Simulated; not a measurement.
# Ni4P8Ir, r2SCAN: a self-consistent calculation at fixed positions

Program: an electronic-structure code (development build), plane waves with its own PAW datasets. The cell is a crystal's, with a point defect. It was generated, and needn't be a real material.

## Input

Lengths are in Å, energies in eV and positions fractional. Keys for the starting density, mixing and convergence are left out.

```yaml
crystal:
  lattice:
    - [5.000884, -0.080773, -0.083533]
    - [-0.139868, 5.775755, 2.995917]
    - [-0.093735, 0.023816, 5.94296]
  atoms:
    - { symbol: Ni, position: [0.997483, 0.958562, 0.96663], spin: 2.0 }
    - { symbol: Ni, position: [0.959692, 0.018487, 0.532062], spin: 2.0 }
    - { symbol: Ni, position: [0.532198, 0.497768, 0.008656], spin: 2.0 }
    - { symbol: Ni, position: [0.515776, 0.549123, 0.428056], spin: 2.0 }
    - { symbol: P, position: [0.179243, 0.370697, 0.323982] }
    - { symbol: P, position: [0.165367, 0.38439, 0.791512] }
    - { symbol: P, position: [0.855879, 0.650757, 0.197301] }
    - { symbol: P, position: [0.829726, 0.622931, 0.720722] }
    - { symbol: P, position: [0.73733, 0.150567, 0.142521] }
    - { symbol: P, position: [0.700006, 0.096147, 0.666499] }
    - { symbol: P, position: [0.375263, 0.855896, 0.373836] }
    - { symbol: P, position: [0.336692, 0.864245, 0.789872] }
    - { symbol: Ir, position: [0.603516, 0.924253, 0.039823], spin: 1.0 }
kpoints:
  mp_grid: { grid: [4, 3, 4], shift: [0.0, 0.5, 0.5] }
magnetization:
  spin_polarized: true
scf:
  occupations: { method: fermi_dirac }
hamiltonian:
  pseudopotentials: { kind: paw }
  xc: r2scan
total_charge: 1
basis:
  ecutwfc: 500
```

## Result

- Free energy: -41408.8140 eV per cell, -3185.2934 eV per atom (its zero depends on the PAW datasets)
- Energy extrapolated to zero smearing: -41408.7248 eV per cell
- Valence electrons: 128
- k-points at the start of the run: 24
- Spin: collinear, with every site's spin moment under 0.01 μB

Electrons near each atom are the smooth valence density's integral over a sphere (radii in Å: Ni 1.38, P 1.39, Ir 1.40). The spheres may overlap, only waves up to 11 Å⁻¹ are summed, and the values aren't ionic charges.

| Atom | Electrons |
|---|---|
| Ni 1 | 19.27 |
| Ni 2 | 18.73 |
| Ni 3 | 18.15 |
| Ni 4 | 18.44 |
| P 5 | 4.56 |
| P 6 | 4.42 |
| P 7 | 6.00 |
| P 8 | 4.72 |
| P 9 | 5.71 |
| P 10 | 6.86 |
| P 11 | 5.11 |
| P 12 | 5.32 |
| Ir 13 | 18.17 |

Long-wave Fourier components of the smooth valence density, as its integral over the cell times exp(-iG·r), in electrons:

| h k l | d, Å | Re | Im |
|---|---|---|---|
| 0 1 0 | 5.761 | 12.8 | 14.8 |
| 0 1 1 | 5.296 | 10.9 | 18.3 |
| 0 0 1 | 5.264 | 13.9 | -3.24 |
| 1 0 0 | 4.997 | -9.69 | 18.5 |
| 1 -1 0 | 3.836 | 46.1 | 15.4 |
| 1 1 0 | 3.716 | 39.6 | -0.35 |
| 1 -1 -1 | 3.716 | -5.93 | -4.35 |
| 1 0 -1 | 3.650 | -10.7 | -8.07 |
| 1 0 1 | 3.599 | -6.28 | 21.6 |
| 1 1 1 | 3.558 | -11.3 | 8.86 |
| 0 2 1 | 3.236 | 5.14 | 24.7 |
| 0 1 -1 | 3.215 | 4.09 | -5.09 |
| 0 1 2 | 2.970 | 7.93 | -6.84 |
| 0 2 0 | 2.881 | 53.4 | 4.13 |

This state isn't known to be the ground state.
